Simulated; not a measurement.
# O3TiLa, a composed functional: a self-consistent calculation at fixed positions

Program: an electronic-structure code (development build), plane waves with its own PAW datasets. The cell matches entry 4124868 of the Crystallography Open Database, at 0.992 times its volume per atom.

## Input

Lengths are in Å, energies in eV and positions fractional. Keys for the starting density, mixing and convergence are left out.

```yaml
crystal:
  lattice:
    - [3.90977932, 0.0, 0.0]
    - [0.0, 3.90977932, 0.0]
    - [0.0, 0.0, 3.90977932]
  atoms:
    - { symbol: O, position: [0.5, 0.5, 0.0] }
    - { symbol: O, position: [0.0, 0.5, 0.5] }
    - { symbol: O, position: [0.5, 0.0, 0.5] }
    - { symbol: Ti, position: [0.5, 0.5, 0.5], spin: 1.0 }
    - { symbol: La, position: [0.0, 0.0, 0.0] }
kpoints:
  mp_grid: { grid: [3, 3, 3], shift: [0, 0, 0] }
magnetization:
  spin_polarized: true
scf:
  occupations: { method: fermi_dirac }
hamiltonian:
  pseudopotentials: { kind: paw }
  xc:
    exchange: pbe
    correlation: pbe
    exx: [{ coeff: 0.397, omega: 0.781 }, { coeff: 0.081 }]
basis:
  ecutwfc: 420
```

## Result

The hybrid ran on the mesh above. Its free energy and density were then corrected to a 5×5×5 mesh, by adding the change that a PBE run showed between the two meshes.

- Free energy: -10465.1986 eV per cell, -2093.0397 eV per atom (its zero depends on the PAW datasets)
- Valence electrons: 41
- Spin: collinear
- Total spin moment of the cell: about 0.2 μB

Electrons near each atom are the smooth valence density's integral over a sphere (radii in Å: O 0.95, Ti 1.40, La 1.40). The spheres may overlap, only waves up to 11 Å⁻¹ are summed, and the values aren't ionic charges. The spin moments are the program's own, from other spheres that don't overlap.

| Atom | Electrons | Spin moment, μB |
|---|---|---|
| O 1 | 5.80 | 0.00 |
| O 2 | 5.81 | 0.01 |
| O 3 | 5.80 | 0.00 |
| Ti 4 | 12.19 | 0.11 |
| La 5 | 8.06 | 0.01 |

Long-wave Fourier components of the smooth valence density, as the integral over the cell of the density times exp(-iG·r), in electrons:

| h k l | d, Å | Re | Im |
|---|---|---|---|
| 0 0 1 | 3.910 | -8.06 | 0.00 |
| 0 1 0 | 3.910 | -8.06 | 0.00 |
| 1 0 0 | 3.910 | -8.04 | 0.00 |
| 0 1 1 | 2.765 | 5.89 | 0.00 |
| 0 1 -1 | 2.765 | 5.85 | 0.00 |
| 1 0 1 | 2.765 | 5.87 | 0.00 |
| 1 0 -1 | 2.765 | 5.87 | 0.00 |
| 1 1 0 | 2.765 | 5.87 | 0.00 |
| 1 -1 0 | 2.765 | 5.87 | 0.00 |
| 1 1 1 | 2.257 | 7.29 | 0.00 |
| 1 1 -1 | 2.257 | 7.31 | 0.00 |
| 1 -1 1 | 2.257 | 7.31 | 0.00 |
| 1 -1 -1 | 2.257 | 7.29 | 0.00 |
| 0 0 2 | 1.955 | 14.7 | 0.00 |

This state isn't known to be the ground state. The atoms' spin moments are those before the correction to the finer mesh. A hybrid can settle in a wrong state on a partly filled d or f shell, so these values are doubtful.
